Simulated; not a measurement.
# Au4In2Se4, PBE0: a self-consistent calculation at fixed positions

Program: an electronic-structure code (development build), plane waves with its own PAW datasets. The cell is a known structure type with other elements put in, at an estimated volume. It was generated, and needn't be a real material.

## Input

Lengths are in Å, energies in eV and positions fractional. Keys for the starting density, mixing and convergence are left out.

```yaml
crystal:
  lattice:
    - [3.340185, 0.0, 0.0]
    - [1.670092, -5.868081, 0.0]
    - [0.0, 0.0, -11.578152]
  atoms:
    - { symbol: Au, position: [0.22403, 0.55194, 0.75] }
    - { symbol: Au, position: [0.77597, 0.44806, 0.25] }
    - { symbol: Au, position: [0.0, 0.0, 0.0] }
    - { symbol: Au, position: [0.0, 0.0, 0.5] }
    - { symbol: In, position: [0.47665, 0.0467, 0.75] }
    - { symbol: In, position: [0.52335, 0.9533, 0.25] }
    - { symbol: Se, position: [0.20138, 0.59724, 0.95605] }
    - { symbol: Se, position: [0.79862, 0.40276, 0.45605] }
    - { symbol: Se, position: [0.79862, 0.40276, 0.04395] }
    - { symbol: Se, position: [0.20138, 0.59724, 0.54395] }
kpoints:
  mp_grid: { grid: [4, 2, 1], shift: [0, 0, 0] }
magnetization:
  spin_polarized: false
scf:
  occupations: { method: fermi_dirac, width: 0.053 }
hamiltonian:
  pseudopotentials: { kind: paw }
  xc: pbe0
basis:
  ecutwfc: 420
```

## Result

The hybrid ran on the mesh above. Its free energy and density were then corrected to a 6×3×2 mesh, by adding the change that a PBE run showed between the two meshes.

- Free energy: -85675.9633 eV per cell, -8567.5963 eV per atom (its zero depends on the PAW datasets)
- Valence electrons: 166
- k-points at the start of the run: 6
- Spin: not polarised

Electrons near each atom are the smooth valence density's integral over a sphere (radii in Å: Au 1.40, In 1.40, Se 1.40). The spheres may overlap, only waves up to 11 Å⁻¹ are summed, and the values aren't ionic charges.

| Atom | Electrons |
|---|---|
| Au 1 | 17.94 |
| Au 2 | 17.94 |
| Au 3 | 17.89 |
| Au 4 | 17.89 |
| In 5 | 11.27 |
| In 6 | 11.27 |
| Se 7 | 15.51 |
| Se 8 | 15.51 |
| Se 9 | 15.51 |
| Se 10 | 15.51 |

Long-wave Fourier components of the smooth valence density, as its integral over the cell times exp(-iG·r), in electrons:

| h k l | d, Å | Re | Im |
|---|---|---|---|
| 0 1 0 | 5.868 | -23.6 | 0.00 |
| 0 0 2 | 5.789 | 26.1 | 0.00 |
| 0 1 1 | 5.234 | -12.8 | 0.00 |
| 0 1 -1 | 5.234 | 12.8 | 0.00 |
| 0 1 2 | 4.121 | 3.27 | 0.00 |
| 0 1 -2 | 4.121 | 3.27 | 0.00 |
| 0 1 3 | 3.224 | -15.7 | 0.00 |
| 0 1 -3 | 3.224 | 15.7 | 0.00 |
| 1 0 0 | 3.213 | 26.6 | 0.00 |
| 1 1 0 | 3.213 | 26.6 | 0.00 |
| 1 0 1 | 3.096 | 37.4 | 0.00 |
| 1 0 -1 | 3.096 | -37.4 | 0.00 |
| 1 1 1 | 3.096 | -37.4 | 0.00 |
| 1 1 -1 | 3.096 | 37.4 | 0.00 |

This state isn't known to be the ground state.
